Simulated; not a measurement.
# Sr2Cr2O8, PBE: a self-consistent calculation at fixed positions

Program: an electronic-structure code (development build), plane waves with its own PAW datasets. The cell is a crystal's, with a point defect. It was generated, and needn't be a real material.

## Input

Lengths are in Å, energies in eV and positions fractional. Keys for the starting density, mixing and convergence are left out.

```yaml
crystal:
  lattice:
    - [2.945418, 4.961203, -0.071493]
    - [-2.633569, 4.781157, 0.101867]
    - [-0.314037, -3.226201, 6.885269]
  atoms:
    - { symbol: Sr, position: [0.002626, 0.991149, 0.002729] }
    - { symbol: Sr, position: [0.806284, 0.793777, 0.390487] }
    - { symbol: Cr, position: [0.406233, 0.393327, 0.217512] }
    - { symbol: Cr, position: [0.60167, 0.588169, 0.781513] }
    - { symbol: O, position: [0.340242, 0.320247, 0.970165] }
    - { symbol: O, position: [0.669892, 0.672856, 0.027051] }
    - { symbol: O, position: [0.732517, 0.222876, 0.69247] }
    - { symbol: O, position: [0.730014, 0.736889, 0.69274] }
    - { symbol: O, position: [0.231979, 0.7426, 0.689363] }
    - { symbol: O, position: [0.271179, 0.772586, 0.308771] }
    - { symbol: O, position: [0.768835, 0.281728, 0.310019] }
    - { symbol: O, position: [0.265185, 0.29095, 0.316718] }
kpoints:
  mp_grid: { grid: [4, 4, 3], shift: [0.0, 0.0, 0.0] }
magnetization:
  spin_polarized: false
scf:
  occupations: { method: fermi_dirac, width: 0.0609 }
  lower_state_search: "off"
hamiltonian:
  pseudopotentials: { kind: paw }
  xc: pbe
basis:
  ecutwfc: 420
```

## Result

- Free energy: -18390.4088 eV per cell, -1532.5341 eV per atom (its zero depends on the PAW datasets)
- Energy extrapolated to zero smearing: -18390.4088 eV per cell
- Valence electrons: 96
- k-points at the start of the run: 26
- Spin: not polarised

Electrons near each atom are the smooth valence density's integral over a sphere (radii in Å: Sr 1.40, Cr 1.40, O 0.95). The spheres may overlap, only waves up to 11 Å⁻¹ are summed, and the values aren't ionic charges.

| Atom | Electrons |
|---|---|
| Sr 1 | 7.97 |
| Sr 2 | 7.99 |
| Cr 3 | 15.75 |
| Cr 4 | 15.56 |
| O 5 | 5.56 |
| O 6 | 5.66 |
| O 7 | 5.60 |
| O 8 | 5.58 |
| O 9 | 5.56 |
| O 10 | 5.57 |
| O 11 | 5.59 |
| O 12 | 5.65 |

Long-wave Fourier components of the smooth valence density, as the integral over the cell of the density times exp(-iG·r), in electrons:

| h k l | d, Å | Re | Im |
|---|---|---|---|
| 0 0 1 | 6.885 | 5.35 | -4.98 |
| 1 0 0 | 4.776 | -16.1 | 6.93 |
| 1 1 -1 | 4.724 | -16.3 | -6.57 |
| 0 1 0 | 4.640 | -16.1 | 5.97 |
| 1 0 -1 | 4.569 | 13.2 | -2.88 |
| 1 1 0 | 4.416 | 13.3 | 4.32 |
| 0 1 -1 | 4.189 | 13.5 | -4.31 |
| 0 1 1 | 3.578 | -18.0 | -4.07 |
| 1 1 -2 | 3.524 | -16.6 | 5.49 |
| 1 0 1 | 3.493 | -19.2 | -4.60 |
| 0 0 2 | 3.443 | -24.0 | 5.45 |
| 1 0 -2 | 3.259 | 16.1 | -1.35 |
| 1 1 1 | 3.163 | 17.1 | 0.85 |
| 0 1 -2 | 3.019 | 15.2 | 1.61 |

This state isn't known to be the ground state. Spin polarisation was switched off, and a magnetic state may lie much lower.
